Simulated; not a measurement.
# CTiB2O6, a composed functional: a self-consistent calculation at fixed positions

Program: an electronic-structure code (development build), plane waves with its own PAW datasets. The cell is a known structure type with other elements put in, at an estimated volume. It was generated, and needn't be a real material.

## Input

Lengths are in Å, energies in eV and positions fractional. Keys for the starting density, mixing and convergence are left out.

```yaml
crystal:
  lattice:
    - [2.2778475, 3.94534769, 0.0]
    - [-2.2778475, 3.94534769, 0.0]
    - [-2.2778475, 1.31511287, 4.95584024]
  atoms:
    - { symbol: C, position: [0.0, 0.0, 0.0] }
    - { symbol: Ti, position: [0.5, 0.0, 0.5] }
    - { symbol: B, position: [0.7658, 0.4684, 0.2974] }
    - { symbol: B, position: [0.2342, 0.5316, 0.7026] }
    - { symbol: O, position: [0.0767, 0.2869, 0.2905] }
    - { symbol: O, position: [0.6364, 0.7862, 0.2905] }
    - { symbol: O, position: [0.5774, 0.3459, 0.2905] }
    - { symbol: O, position: [0.9233, 0.7131, 0.7095] }
    - { symbol: O, position: [0.3636, 0.2138, 0.7095] }
    - { symbol: O, position: [0.4226, 0.6541, 0.7095] }
kpoints:
  mp_grid: { grid: [5, 5, 4], shift: [0.0, 0.5, 0.5] }
magnetization:
  spin_polarized: false
scf:
  occupations: { method: fermi_dirac }
  lower_state_search: "off"
hamiltonian:
  pseudopotentials: { kind: paw }
  xc: { exchange: { rpbe: 0.3, b88: 0.7 }, correlation: lyp }
total_charge: 2
basis:
  ecutwfc: 420
```

## Result

- Free energy: -6491.7131 eV per cell, -649.1713 eV per atom (its zero depends on the PAW datasets)
- Energy extrapolated to zero smearing: -6491.6219 eV per cell
- Valence electrons: 56
- k-points at the start of the run: 50
- Spin: not polarised

Electrons near each atom are the smooth valence density's integral over a sphere (radii in Å: C 1.06, Ti 1.40, B 1.15, O 0.95). The spheres may overlap, only waves up to 11 Å⁻¹ are summed, and the values aren't ionic charges.

| Atom | Electrons |
|---|---|
| C 1 | 2.47 |
| Ti 2 | 14.58 |
| B 3 | 7.13 |
| B 4 | 7.13 |
| O 5 | 5.94 |
| O 6 | 5.94 |
| O 7 | 5.94 |
| O 8 | 5.94 |
| O 9 | 5.94 |
| O 10 | 5.94 |

Long-wave Fourier components of the smooth valence density, as its integral over the cell times exp(-iG·r), in electrons:

| h k l | d, Å | Re | Im |
|---|---|---|---|
| 0 0 1 | 4.956 | -15.9 | 0.00 |
| 1 0 0 | 3.813 | -12.3 | 0.00 |
| 1 1 0 | 3.813 | -12.3 | 0.00 |
| 0 1 1 | 3.813 | -12.3 | 0.00 |
| 1 0 -1 | 3.485 | 1.75 | 0.00 |
| 1 1 1 | 3.485 | 1.75 | 0.00 |
| 0 1 0 | 3.485 | 1.75 | 0.00 |
| 1 0 1 | 2.705 | 17.6 | 0.00 |
| 0 1 2 | 2.705 | 17.6 | 0.00 |
| 1 1 -1 | 2.705 | 17.6 | 0.00 |
| 0 0 2 | 2.478 | -14.1 | 0.00 |
| 1 1 2 | 2.375 | 3.23 | 0.00 |
| 0 1 -1 | 2.375 | 3.23 | 0.00 |
| 1 0 -2 | 2.375 | 3.23 | 0.00 |

This state isn't known to be the ground state.
